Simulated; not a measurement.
# RuZr, PBE: a self-consistent calculation at fixed positions

Program: an electronic-structure code (development build), plane waves with its own PAW datasets. The cell is a known structure type with other elements put in, at an estimated volume. It was generated, and needn't be a real material.

## Input

Lengths are in Å, energies in eV and positions fractional. Keys for the starting density, mixing and convergence are left out.

```yaml
crystal:
  lattice:
    - [3.169349, 0.0, 0.0]
    - [0.0, 3.169349, 0.0]
    - [0.0, 0.0, 3.169349]
  atoms:
    - { symbol: Ru, position: [0.5, 0.5, 0.5] }
    - { symbol: Zr, position: [0.0, 0.0, 0.0] }
kpoints:
  mp_grid: { grid: [6, 6, 6], shift: [0.5, 0.5, 0.5] }
magnetization:
  spin_polarized: false
scf:
  occupations: { method: methfessel_paxton, width: 0.0337 }
  lower_state_search: "off"
hamiltonian:
  pseudopotentials: { kind: paw }
  xc: pbe
basis:
  ecutwfc: 420
```

## Result

- Free energy: -10063.6761 eV per cell, -5031.8380 eV per atom (its zero depends on the PAW datasets)
- Energy extrapolated to zero smearing: -10063.6761 eV per cell
- Valence electrons: 28
- k-points at the start of the run: 10
- Spin: not polarised

Electrons near each atom are the smooth valence density's integral over a sphere (radii in Å: Ru 1.40, Zr 1.40). The spheres may overlap, only waves up to 11 Å⁻¹ are summed, and the values aren't ionic charges.

| Atom | Electrons |
|---|---|
| Ru 1 | 15.41 |
| Zr 2 | 10.41 |

Long-wave Fourier components of the smooth valence density, as its integral over the cell times exp(-iG·r), in electrons:

| h k l | d, Å | Re | Im |
|---|---|---|---|
| 0 0 1 | 3.169 | -3.84 | 0.00 |
| 0 1 0 | 3.169 | -3.84 | 0.00 |
| 1 0 0 | 3.169 | -3.84 | 0.00 |
| 0 1 1 | 2.241 | 10.8 | 0.00 |
| 0 1 -1 | 2.241 | 10.8 | 0.00 |
| 1 0 1 | 2.241 | 10.8 | 0.00 |
| 1 0 -1 | 2.241 | 10.8 | 0.00 |
| 1 1 0 | 2.241 | 10.8 | 0.00 |
| 1 -1 0 | 2.241 | 10.8 | 0.00 |
| 1 1 1 | 1.830 | -2.27 | 0.00 |
| 1 1 -1 | 1.830 | -2.27 | 0.00 |
| 1 -1 1 | 1.830 | -2.27 | 0.00 |
| 1 -1 -1 | 1.830 | -2.27 | 0.00 |
| 0 0 2 | 1.585 | 5.25 | 0.00 |

This state isn't known to be the ground state.
